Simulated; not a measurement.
# Sb4Pd2Nd2, PBE: a self-consistent calculation at fixed positions

Program: an electronic-structure code (development build), plane waves with its own PAW datasets. The cell is strained, with displaced atoms. It was generated, and needn't be a real material.

## Input

Lengths are in Å, energies in eV and positions fractional. Keys for the starting density, mixing and convergence are left out.

```yaml
crystal:
  lattice:
    - [4.487402, -0.035544, -0.026406]
    - [-0.035544, 4.430966, 0.030367]
    - [-0.057709, 0.066365, 10.046561]
  atoms:
    - { symbol: Sb, position: [0.752838, 0.234926, 0.497815] }
    - { symbol: Sb, position: [0.269971, 0.725941, 0.499918] }
    - { symbol: Pd, position: [0.769269, 0.235902, 0.988245] }
    - { symbol: Pd, position: [0.232974, 0.743409, 0.993241] }
    - { symbol: Nd, position: [0.258978, 0.261149, 0.251] }
    - { symbol: Nd, position: [0.774544, 0.747912, 0.750227] }
    - { symbol: Sb, position: [0.220363, 0.228106, 0.654342] }
    - { symbol: Sb, position: [0.730988, 0.758598, 0.340506] }
kpoints:
  mp_grid: { grid: [4, 4, 2], shift: [0.0, 0.5, 0.5] }
magnetization:
  spin_polarized: false
scf:
  occupations: { method: fermi_dirac }
  lower_state_search: "off"
hamiltonian:
  pseudopotentials: { kind: paw }
  xc: pbe
basis:
  ecutwfc: 420
```

## Result

- Free energy: -54539.2091 eV per cell, -6817.4011 eV per atom (its zero depends on the PAW datasets)
- Energy extrapolated to zero smearing: -54538.5966 eV per cell
- Valence electrons: 124
- k-points at the start of the run: 16
- Spin: not polarised

Electrons near each atom are the smooth valence density's integral over a sphere (radii in Å: Sb 1.40, Pd 1.40, Nd 1.40). The spheres may overlap, only waves up to 11 Å⁻¹ are summed, and the values aren't ionic charges.

| Atom | Electrons |
|---|---|
| Sb 1 | 13.50 |
| Sb 2 | 13.48 |
| Pd 3 | 16.97 |
| Pd 4 | 16.97 |
| Nd 5 | 11.54 |
| Nd 6 | 11.54 |
| Sb 7 | 13.41 |
| Sb 8 | 13.40 |

Long-wave Fourier components of the smooth valence density, as its integral over the cell times exp(-iG·r), in electrons:

| h k l | d, Å | Re | Im |
|---|---|---|---|
| 0 0 1 | 10.045 | -9.43 | 1.56 |
| 0 0 2 | 5.023 | 24.7 | 3.78 |
| 1 0 0 | 4.487 | 3.82 | 0.10 |
| 0 1 0 | 4.430 | 1.46 | 0.09 |
| 1 0 -1 | 4.114 | 3.93 | -4.73 |
| 1 0 1 | 4.079 | 4.04 | 5.06 |
| 0 1 1 | 4.074 | 0.82 | 1.79 |
| 0 1 -1 | 4.034 | -0.64 | -0.85 |
| 1 0 -2 | 3.365 | 19.3 | 1.82 |
| 0 0 3 | 3.349 | 24.9 | 4.92 |
| 0 1 2 | 3.345 | -16.4 | -1.21 |
| 1 0 2 | 3.327 | -17.3 | -2.96 |
| 0 1 -2 | 3.301 | 16.1 | 0.10 |
| 1 -1 0 | 3.178 | -9.81 | 6.31 |

This state isn't known to be the ground state.
